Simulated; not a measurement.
# YB2Rh2, PBE: a self-consistent calculation at fixed positions

Program: an electronic-structure code (development build), plane waves with its own PAW datasets. The cell is a known structure type with other elements put in, then strained and with its atoms displaced. It was generated, and needn't be a real material.

## Input

Lengths are in Å, energies in eV and positions fractional. Keys for the starting density, mixing and convergence are left out.

```yaml
crystal:
  lattice:
    - [-0.015085, 3.720458, 0.039183]
    - [3.74214, -0.015085, 0.055789]
    - [1.794882, 1.804474, -4.555854]
  atoms:
    - { symbol: "Y", position: [0.015199, 0.990826, 0.999864] }
    - { symbol: B, position: [0.360596, 0.383858, 0.245781] }
    - { symbol: B, position: [0.619909, 0.622266, 0.747216] }
    - { symbol: Rh, position: [0.742298, 0.253876, 0.495048] }
    - { symbol: Rh, position: [0.265416, 0.733631, 0.505535] }
kpoints:
  mp_grid: { grid: [5, 5, 4], shift: [0.5, 0.0, 0.0] }
magnetization:
  spin_polarized: false
scf:
  occupations: { method: gaussian, width: 0.0373 }
  lower_state_search: "off"
hamiltonian:
  pseudopotentials: { kind: paw }
  xc: pbe
basis:
  ecutwfc: 420
```

## Result

- Free energy: -16969.2742 eV per cell, -3393.8548 eV per atom (its zero depends on the PAW datasets)
- Energy extrapolated to zero smearing: -16969.2736 eV per cell
- Valence electrons: 51
- k-points at the start of the run: 51
- Spin: not polarised

Electrons near each atom are the smooth valence density's integral over a sphere (radii in Å: Y 1.40, B 1.15, Rh 1.40). The spheres may overlap, only waves up to 11 Å⁻¹ are summed, and the values aren't ionic charges.

| Atom | Electrons |
|---|---|
| Y 1 | 9.02 |
| B 2 | 2.91 |
| B 3 | 2.95 |
| Rh 4 | 16.82 |
| Rh 5 | 16.85 |

Long-wave Fourier components of the smooth valence density, as its integral over the cell times exp(-iG·r), in electrons:

| h k l | d, Å | Re | Im |
|---|---|---|---|
| 0 0 1 | 4.601 | -19.9 | 0.06 |
| 0 1 0 | 3.502 | 2.18 | 0.35 |
| 1 0 0 | 3.474 | 2.10 | -0.70 |
| 0 1 1 | 3.430 | 4.54 | 0.38 |
| 1 0 1 | 3.424 | 6.16 | -0.85 |
| 1 -1 0 | 2.649 | -12.2 | 0.71 |
| 1 1 1 | 2.627 | -12.3 | -0.27 |
| 0 1 -1 | 2.408 | 6.75 | 0.24 |
| 1 0 -1 | 2.392 | 5.79 | -0.34 |
| 1 0 2 | 2.342 | 2.53 | -0.17 |
| 0 1 2 | 2.338 | 4.94 | 0.25 |
| 1 1 0 | 2.317 | 20.0 | 0.10 |
| 1 -1 1 | 2.302 | 19.6 | -1.59 |
| 0 0 2 | 2.300 | 18.0 | -0.13 |

This state isn't known to be the ground state.
